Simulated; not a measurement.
# Pd3Gd3Ga3, a composed functional: a self-consistent calculation at fixed positions

Program: an electronic-structure code (development build), plane waves with its own PAW datasets. The cell is a known structure type with other elements put in, then strained and with its atoms displaced. It was generated, and needn't be a real material.

## Input

Lengths are in Å, energies in eV and positions fractional. Keys for the starting density, mixing and convergence are left out.

```yaml
crystal:
  lattice:
    - [7.593544, -0.006462, -0.003717]
    - [-3.802368, 6.592678, 0.00191]
    - [-0.002002, 3.2e-05, 4.089438]
  atoms:
    - { symbol: Pd, position: [0.332947, 0.668032, 0.496121] }
    - { symbol: Pd, position: [0.6563, 0.323319, 0.495455] }
    - { symbol: Gd, position: [0.412375, 0.997026, 0.990379] }
    - { symbol: Gd, position: [0.59706, 0.600293, 0.008374] }
    - { symbol: Gd, position: [0.989983, 0.403937, 0.009817] }
    - { symbol: Pd, position: [0.013064, 0.02596, 0.013995] }
    - { symbol: Ga, position: [0.757342, 0.005212, 0.484175] }
    - { symbol: Ga, position: [0.252384, 0.243465, 0.498161] }
    - { symbol: Ga, position: [0.01396, 0.745027, 0.485698] }
kpoints:
  mp_grid: { grid: [3, 3, 5], shift: [0.0, 0.5, 0.0] }
magnetization:
  spin_polarized: false
scf:
  occupations: { method: gaussian, width: 0.0773 }
  lower_state_search: "off"
hamiltonian:
  pseudopotentials: { kind: paw }
  xc: { exchange: { b88: 0.31, rpw86: 0.69 }, correlation: pbe }
basis:
  ecutwfc: 420
```

## Result

- Free energy: -60590.3026 eV per cell, -6732.2558 eV per atom (its zero depends on the PAW datasets)
- Energy extrapolated to zero smearing: -60590.2730 eV per cell
- Valence electrons: 147
- k-points at the start of the run: 23
- Spin: not polarised

Electrons near each atom are the smooth valence density's integral over a sphere (radii in Å: Pd 1.40, Gd 1.40, Ga 1.40). The spheres may overlap, only waves up to 11 Å⁻¹ are summed, and the values aren't ionic charges.

| Atom | Electrons |
|---|---|
| Pd 1 | 17.26 |
| Pd 2 | 17.25 |
| Gd 3 | 15.80 |
| Gd 4 | 15.77 |
| Gd 5 | 15.81 |
| Pd 6 | 17.26 |
| Ga 7 | 11.91 |
| Ga 8 | 11.91 |
| Ga 9 | 11.87 |

Long-wave Fourier components of the smooth valence density, as its integral over the cell times exp(-iG·r), in electrons:

| h k l | d, Å | Re | Im |
|---|---|---|---|
| 0 1 0 | 6.589 | 2.90 | -2.82 |
| 1 -1 0 | 6.584 | -0.86 | 1.07 |
| 1 0 0 | 6.575 | 0.71 | -1.20 |
| 0 0 1 | 4.089 | -6.59 | -4.81 |
| 1 -2 0 | 3.805 | 15.5 | -0.46 |
| 1 1 0 | 3.800 | 15.3 | -7.85 |
| 2 -1 0 | 3.797 | 12.3 | 5.26 |
| 1 -1 -1 | 3.475 | 7.90 | 3.37 |
| 0 1 1 | 3.475 | 8.11 | -0.90 |
| 0 1 -1 | 3.475 | 7.25 | -1.02 |
| 1 0 -1 | 3.474 | 7.15 | 4.14 |
| 1 -1 1 | 3.473 | 9.66 | 0.53 |
| 1 0 1 | 3.471 | 10.1 | -0.90 |
| 0 2 0 | 3.295 | 7.12 | -6.57 |

A later search on this cell and these settings reached a state 1.1 meV per atom lower, so the state above isn't the ground state.
